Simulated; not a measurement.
# S4Tl2Ag2, a composed functional: a self-consistent calculation at fixed positions

Program: an electronic-structure code (development build), plane waves with its own PAW datasets. The cell is a known structure type with other elements put in, then strained and with its atoms displaced. It was generated, and needn't be a real material.

## Input

Lengths are in Å, energies in eV and positions fractional. Keys for the starting density, mixing and convergence are left out.

```yaml
crystal:
  lattice:
    - [-0.179104, 5.820281, -0.026815]
    - [5.765533, -0.179104, -0.023435]
    - [2.81652, 2.847254, -5.660647]
  atoms:
    - { symbol: S, position: [0.405554, 0.370956, 0.732568] }
    - { symbol: S, position: [0.662679, 0.127943, 0.254493] }
    - { symbol: S, position: [0.898271, 0.919023, 0.754285] }
    - { symbol: S, position: [0.067564, 0.636654, 0.265188] }
    - { symbol: Tl, position: [0.488733, 0.491482, 0.002256] }
    - { symbol: Tl, position: [0.231828, 0.783176, 0.502627] }
    - { symbol: Ag, position: [0.981808, 0.007565, 0.9952] }
    - { symbol: Ag, position: [0.778719, 0.289907, 0.480777] }
kpoints:
  mp_grid: { grid: [4, 4, 3], shift: [0.0, 0.5, 0.5] }
magnetization:
  spin_polarized: false
scf:
  occupations: { method: methfessel_paxton, width: 0.1367 }
  lower_state_search: "off"
hamiltonian:
  pseudopotentials: { kind: paw }
  xc:
    exchange: { pbe: { weight: 1.0, kappa: 1.024, mu: 0.1373 } }
    correlation: pbe
basis:
  ecutwfc: 420
```

## Result

- Free energy: -41208.2525 eV per cell, -5151.0316 eV per atom (its zero depends on the PAW datasets)
- Energy extrapolated to zero smearing: -41208.2529 eV per cell
- Valence electrons: 88
- k-points at the start of the run: 24
- Spin: not polarised

Electrons near each atom are the smooth valence density's integral over a sphere (radii in Å: S 1.32, Tl 1.40, Ag 1.40). The spheres may overlap, only waves up to 11 Å⁻¹ are summed, and the values aren't ionic charges.

| Atom | Electrons |
|---|---|
| S 1 | 5.35 |
| S 2 | 5.38 |
| S 3 | 5.53 |
| S 4 | 5.61 |
| Tl 5 | 11.27 |
| Tl 6 | 11.35 |
| Ag 7 | 18.43 |
| Ag 8 | 18.54 |

Long-wave Fourier components of the smooth valence density, as its integral over the cell times exp(-iG·r), in electrons:

| h k l | d, Å | Re | Im |
|---|---|---|---|
| 0 0 1 | 5.635 | -0.85 | -1.48 |
| 1 0 1 | 5.186 | 6.08 | -5.85 |
| 1 0 0 | 5.145 | 11.8 | 9.28 |
| 0 1 1 | 5.145 | 7.92 | 6.45 |
| 0 1 0 | 5.109 | 5.22 | -8.07 |
| 1 -1 0 | 4.223 | 0.66 | -2.49 |
| 1 1 1 | 3.969 | 0.81 | 9.41 |
| 1 -1 1 | 3.380 | 41.6 | 19.8 |
| 1 -1 -1 | 3.378 | 42.6 | -7.98 |
| 1 1 2 | 3.264 | 39.3 | -12.5 |
| 1 1 0 | 3.226 | 41.5 | 6.72 |
| 1 0 2 | 3.169 | 4.09 | 7.45 |
| 0 1 2 | 3.159 | 5.99 | -5.17 |
| 1 0 -1 | 3.141 | -0.06 | -3.48 |

This state isn't known to be the ground state.
